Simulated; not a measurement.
# CH2Cl2, LC-ωPBE: a self-consistent calculation at fixed positions

Program: an electronic-structure code (development build), plane waves with its own PAW datasets. The system is an isolated atom, molecule or cluster in a periodic box.

## Input

Lengths are in Å, energies in eV and positions fractional. Keys for the starting density, mixing and convergence are left out.

```yaml
crystal:
  lattice:
    - [11.183885, 0.0, 0.0]
    - [0.0, 12.102864, 0.0]
    - [0.0, 0.0, 11.733416]
  atoms:
    - { symbol: C, position: [0.515828673, 0.531255586, 0.522141904] }
    - { symbol: H, position: [0.551693121, 0.567978419, 0.597097696] }
    - { symbol: Cl, position: [0.560320175, 0.390603464, 0.509991989] }
    - { symbol: Cl, position: [0.577300675, 0.609396536, 0.402902304] }
    - { symbol: H, position: [0.422699325, 0.538368012, 0.518287591] }
kpoints:
  mp_grid: { grid: [1, 1, 1], shift: [0, 0, 0] }
magnetization:
  spin_polarized: false
scf:
  occupations: { method: fixed }
hamiltonian:
  pseudopotentials: { kind: paw }
  xc: lc_wpbe
basis:
  ecutwfc: 420
```

## Result

- Free energy: -2446.8632 eV per cell, -489.3726 eV per atom (its zero depends on the PAW datasets)
- Valence electrons: 20
- k-points at the start of the run: 1
- Spin: not polarised

Electrons near each atom are the smooth valence density's integral over a sphere (radii in Å: C 1.06, H 0.66, Cl 1.28). The spheres may overlap, only waves up to 11 Å⁻¹ are summed, and the values aren't ionic charges.

| Atom | Electrons |
|---|---|
| C 1 | 4.39 |
| H 2 | 0.91 |
| Cl 3 | 6.35 |
| Cl 4 | 6.31 |
| H 5 | 0.94 |

Long-wave Fourier components of the smooth valence density, as its integral over the cell times exp(-iG·r), in electrons:

| h k l | d, Å | Re | Im |
|---|---|---|---|
| 0 1 0 | 12.103 | -15.9 | 1.32 |
| 0 0 1 | 11.733 | -17.7 | -2.34 |
| 1 0 0 | 11.184 | -17.6 | 5.89 |
| 0 1 1 | 8.424 | 16.4 | 1.03 |
| 0 1 -1 | 8.424 | 11.8 | -2.03 |
| 1 1 0 | 8.214 | 13.6 | -5.46 |
| 1 -1 0 | 8.214 | 14.6 | -3.36 |
| 1 0 1 | 8.095 | 17.0 | -3.19 |
| 1 0 -1 | 8.095 | 14.2 | -6.87 |
| 1 1 1 | 6.729 | -15.3 | 4.01 |
| 1 1 -1 | 6.729 | -9.46 | 4.23 |
| 1 -1 1 | 6.729 | -11.8 | 1.17 |
| 1 -1 -1 | 6.729 | -13.6 | 5.63 |
| 0 2 0 | 6.051 | 6.74 | -2.25 |

This state isn't known to be the ground state.
